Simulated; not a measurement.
# P8Pb6, revPBE: a self-consistent calculation at fixed positions

Program: an electronic-structure code (development build), plane waves with its own PAW datasets. The cell is a known structure type with other elements put in, at an estimated volume. It was generated, and needn't be a real material.

## Input

Lengths are in Å, energies in eV and positions fractional. Keys for the starting density, mixing and convergence are left out.

```yaml
crystal:
  lattice:
    - [-4.262259, 4.262259, 4.262259]
    - [4.262259, -4.262259, 4.262259]
    - [4.262259, 4.262259, -4.262259]
  atoms:
    - { symbol: P, position: [0.166, 0.166, 0.166] }
    - { symbol: P, position: [0.834, 0.5, 0.0] }
    - { symbol: P, position: [0.5, 0.0, 0.334] }
    - { symbol: P, position: [0.0, 0.834, 0.5] }
    - { symbol: P, position: [0.334, 0.5, 0.0] }
    - { symbol: P, position: [0.666, 0.666, 0.666] }
    - { symbol: P, position: [0.0, 0.334, 0.5] }
    - { symbol: P, position: [0.5, 0.0, 0.834] }
    - { symbol: Pb, position: [0.25, 0.625, 0.375] }
    - { symbol: Pb, position: [0.375, 0.25, 0.625] }
    - { symbol: Pb, position: [0.75, 0.875, 0.125] }
    - { symbol: Pb, position: [0.125, 0.75, 0.875] }
    - { symbol: Pb, position: [0.625, 0.375, 0.25] }
    - { symbol: Pb, position: [0.875, 0.125, 0.75] }
kpoints:
  mp_grid: { grid: [3, 3, 3], shift: [0.0, 0.0, 0.0] }
magnetization:
  spin_polarized: false
scf:
  occupations: { method: fermi_dirac, width: 0.0112 }
  lower_state_search: "off"
hamiltonian:
  pseudopotentials: { kind: paw }
  xc: revpbe
basis:
  ecutwfc: 420
```

## Result

- Free energy: -77559.8158 eV per cell, -5539.9868 eV per atom (its zero depends on the PAW datasets)
- Energy extrapolated to zero smearing: -77559.8096 eV per cell
- Valence electrons: 124
- k-points at the start of the run: 4
- Spin: not polarised

Electrons near each atom are the smooth valence density's integral over a sphere (radii in Å: P 1.39, Pb 1.40). The spheres may overlap, only waves up to 11 Å⁻¹ are summed, and the values aren't ionic charges.

| Atom | Electrons |
|---|---|
| P 1 | 4.21 |
| P 2 | 4.21 |
| P 3 | 4.21 |
| P 4 | 4.21 |
| P 5 | 4.21 |
| P 6 | 4.21 |
| P 7 | 4.21 |
| P 8 | 4.21 |
| Pb 9 | 11.98 |
| Pb 10 | 11.98 |
| Pb 11 | 11.98 |
| Pb 12 | 11.98 |
| Pb 13 | 11.98 |
| Pb 14 | 11.98 |

Long-wave Fourier components of the smooth valence density, as its integral over the cell times exp(-iG·r), in electrons:

| h k l | d, Å | Re | Im |
|---|---|---|---|
| 0 2 -1 | 3.480 | -10.2 | 20.2 |
| 1 1 0 | 3.480 | 10.2 | 20.2 |
| 1 1 -2 | 3.480 | -10.2 | -20.2 |
| 2 0 -1 | 3.480 | 10.2 | -20.2 |
| 0 1 1 | 3.480 | 10.2 | 20.2 |
| 0 1 -2 | 3.480 | 10.2 | 20.2 |
| 1 0 1 | 3.480 | 10.2 | 20.2 |
| 1 0 -2 | 3.480 | -10.2 | -20.2 |
| 1 -2 0 | 3.480 | 10.2 | 20.2 |
| 1 -2 1 | 3.480 | -10.2 | -20.2 |
| 2 -1 0 | 3.480 | -10.2 | 20.2 |
| 2 -1 -1 | 3.480 | -10.2 | 20.2 |
| 0 0 2 | 3.014 | -11.3 | 0.00 |
| 0 2 0 | 3.014 | -11.3 | 0.00 |

This state isn't known to be the ground state.
